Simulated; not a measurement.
# Mn4Ir6Si4, PBE: a self-consistent calculation at fixed positions

Program: an electronic-structure code (development build), plane waves with its own PAW datasets. The cell is a known structure type with other elements put in, at an estimated volume. It was generated, and needn't be a real material.

## Input

Lengths are in Å, energies in eV and positions fractional. Keys for the starting density, mixing and convergence are left out.

```yaml
crystal:
  lattice:
    - [5.965699, 0.0, 0.0]
    - [0.0, 8.156511, 0.0]
    - [0.0, 0.0, 3.789076]
  atoms:
    - { symbol: Mn, position: [0.391, 0.16984, 0.0] }
    - { symbol: Mn, position: [0.609, 0.83016, 0.0] }
    - { symbol: Mn, position: [0.891, 0.33016, 0.0] }
    - { symbol: Mn, position: [0.109, 0.66984, 0.0] }
    - { symbol: Ir, position: [0.19141, 0.41333, 0.5] }
    - { symbol: Ir, position: [0.80859, 0.58667, 0.5] }
    - { symbol: Ir, position: [0.69141, 0.08667, 0.5] }
    - { symbol: Ir, position: [0.30859, 0.91333, 0.5] }
    - { symbol: Ir, position: [0.0, 0.0, 0.0] }
    - { symbol: Ir, position: [0.5, 0.5, 0.0] }
    - { symbol: Si, position: [0.0753, 0.1501, 0.5] }
    - { symbol: Si, position: [0.9247, 0.8499, 0.5] }
    - { symbol: Si, position: [0.5753, 0.3499, 0.5] }
    - { symbol: Si, position: [0.4247, 0.6501, 0.5] }
kpoints:
  mp_grid: { grid: [3, 3, 5], shift: [0.5, 0.5, 0.0] }
magnetization:
  spin_polarized: false
scf:
  occupations: { method: fermi_dirac }
  lower_state_search: "off"
hamiltonian:
  pseudopotentials: { kind: paw }
  xc: pbe
basis:
  ecutwfc: 420
```

## Result

- Free energy: -89751.2190 eV per cell, -6410.8014 eV per atom (its zero depends on the PAW datasets)
- Energy extrapolated to zero smearing: -89750.9385 eV per cell
- Valence electrons: 178
- k-points at the start of the run: 12
- Spin: not polarised

Electrons near each atom are the smooth valence density's integral over a sphere (radii in Å: Mn 1.40, Ir 1.40, Si 1.40). The spheres may overlap, only waves up to 11 Å⁻¹ are summed, and the values aren't ionic charges.

| Atom | Electrons |
|---|---|
| Mn 1 | 14.55 |
| Mn 2 | 14.55 |
| Mn 3 | 14.55 |
| Mn 4 | 14.55 |
| Ir 5 | 16.39 |
| Ir 6 | 16.39 |
| Ir 7 | 16.39 |
| Ir 8 | 16.39 |
| Ir 9 | 16.68 |
| Ir 10 | 16.68 |
| Si 11 | 4.75 |
| Si 12 | 4.75 |
| Si 13 | 4.75 |
| Si 14 | 4.75 |

Long-wave Fourier components of the smooth valence density, as its integral over the cell times exp(-iG·r), in electrons:

| h k l | d, Å | Re | Im |
|---|---|---|---|
| 1 1 0 | 4.815 | -3.62 | 0.00 |
| 1 -1 0 | 4.815 | -3.62 | 0.00 |
| 0 2 0 | 4.078 | 20.0 | 0.00 |
| 0 0 1 | 3.789 | 15.8 | 0.00 |
| 1 2 0 | 3.367 | 10.3 | 0.00 |
| 1 -2 0 | 3.367 | -10.3 | 0.00 |
| 2 0 0 | 2.983 | 1.26 | 0.00 |
| 1 1 1 | 2.978 | 14.1 | 0.00 |
| 1 1 -1 | 2.978 | 14.1 | 0.00 |
| 1 -1 1 | 2.978 | 14.1 | 0.00 |
| 1 -1 -1 | 2.978 | 14.1 | 0.00 |
| 2 1 0 | 2.801 | 18.9 | 0.00 |
| 2 -1 0 | 2.801 | -18.9 | 0.00 |
| 0 2 1 | 2.776 | -18.5 | 0.00 |

This state isn't known to be the ground state.
